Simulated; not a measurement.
# K2ScF6Na, PBE: a self-consistent calculation at fixed positions

Program: an electronic-structure code (development build), plane waves with its own PAW datasets. The cell is disordered. It was generated, and needn't be a real material.

## Input

Lengths are in Å, energies in eV and positions fractional. Keys for the starting density, mixing and convergence are left out.

```yaml
crystal:
  lattice:
    - [5.930577, 0.317257, 0.649327]
    - [0.652886, 5.205466, 0.008822]
    - [-0.458999, -0.075681, 5.389637]
  atoms:
    - { symbol: K, position: [0.938027, 0.796097, 0.653068] }
    - { symbol: K, position: [0.436955, 0.342097, 0.755512] }
    - { symbol: Sc, position: [0.589615, 0.867809, 0.147129] }
    - { symbol: F, position: [0.429123, 0.834932, 0.698918] }
    - { symbol: F, position: [0.236764, 0.749935, 0.274977] }
    - { symbol: F, position: [0.319784, 0.430282, 0.300699] }
    - { symbol: F, position: [0.277481, 0.13304, 0.370319] }
    - { symbol: F, position: [0.128861, 0.098641, 0.935905] }
    - { symbol: F, position: [0.002572, 0.705554, 0.128705] }
    - { symbol: Na, position: [0.829207, 0.322839, 0.289642] }
kpoints:
  mp_grid: { grid: [3, 4, 4], shift: [0.0, 0.0, 0.0] }
magnetization:
  spin_polarized: false
scf:
  occupations: { method: cold, width: 0.0487 }
  lower_state_search: "off"
hamiltonian:
  pseudopotentials: { kind: paw }
  xc: pbe
basis:
  ecutwfc: 420
```

## Result

- Free energy: -11543.3264 eV per cell, -1154.3326 eV per atom (its zero depends on the PAW datasets)
- Energy extrapolated to zero smearing: -11543.3275 eV per cell
- Valence electrons: 80
- k-points at the start of the run: 26
- Spin: not polarised

Electrons near each atom are the smooth valence density's integral over a sphere (radii in Å: K 1.40, Sc 1.40, F 0.96, Na 1.40). The spheres may overlap, only waves up to 11 Å⁻¹ are summed, and the values aren't ionic charges.

| Atom | Electrons |
|---|---|
| K 1 | 7.86 |
| K 2 | 7.89 |
| Sc 3 | 9.21 |
| F 4 | 6.62 |
| F 5 | 6.66 |
| F 6 | 6.62 |
| F 7 | 6.62 |
| F 8 | 6.64 |
| F 9 | 6.66 |
| Na 10 | 8.26 |

Long-wave Fourier components of the smooth valence density, as its integral over the cell times exp(-iG·r), in electrons:

| h k l | d, Å | Re | Im |
|---|---|---|---|
| 1 0 0 | 5.878 | -1.88 | -15.3 |
| 0 0 1 | 5.406 | 0.66 | -14.8 |
| 0 1 0 | 5.162 | 5.99 | 7.10 |
| 1 1 0 | 4.272 | -3.07 | 1.32 |
| 1 0 1 | 4.035 | 2.16 | -1.71 |
| 1 0 -1 | 3.925 | 4.72 | 7.56 |
| 0 1 -1 | 3.785 | 4.80 | -2.33 |
| 0 1 1 | 3.683 | 3.10 | 8.83 |
| 1 -1 0 | 3.578 | 1.80 | -5.47 |
| 1 1 -1 | 3.356 | -0.91 | -2.84 |
| 1 1 1 | 3.348 | -3.63 | -1.39 |
| 1 -1 1 | 3.034 | 6.61 | 14.4 |
| 2 0 0 | 2.939 | 1.14 | 10.6 |
| 1 -1 -1 | 2.935 | -2.53 | -9.78 |

This state isn't known to be the ground state.
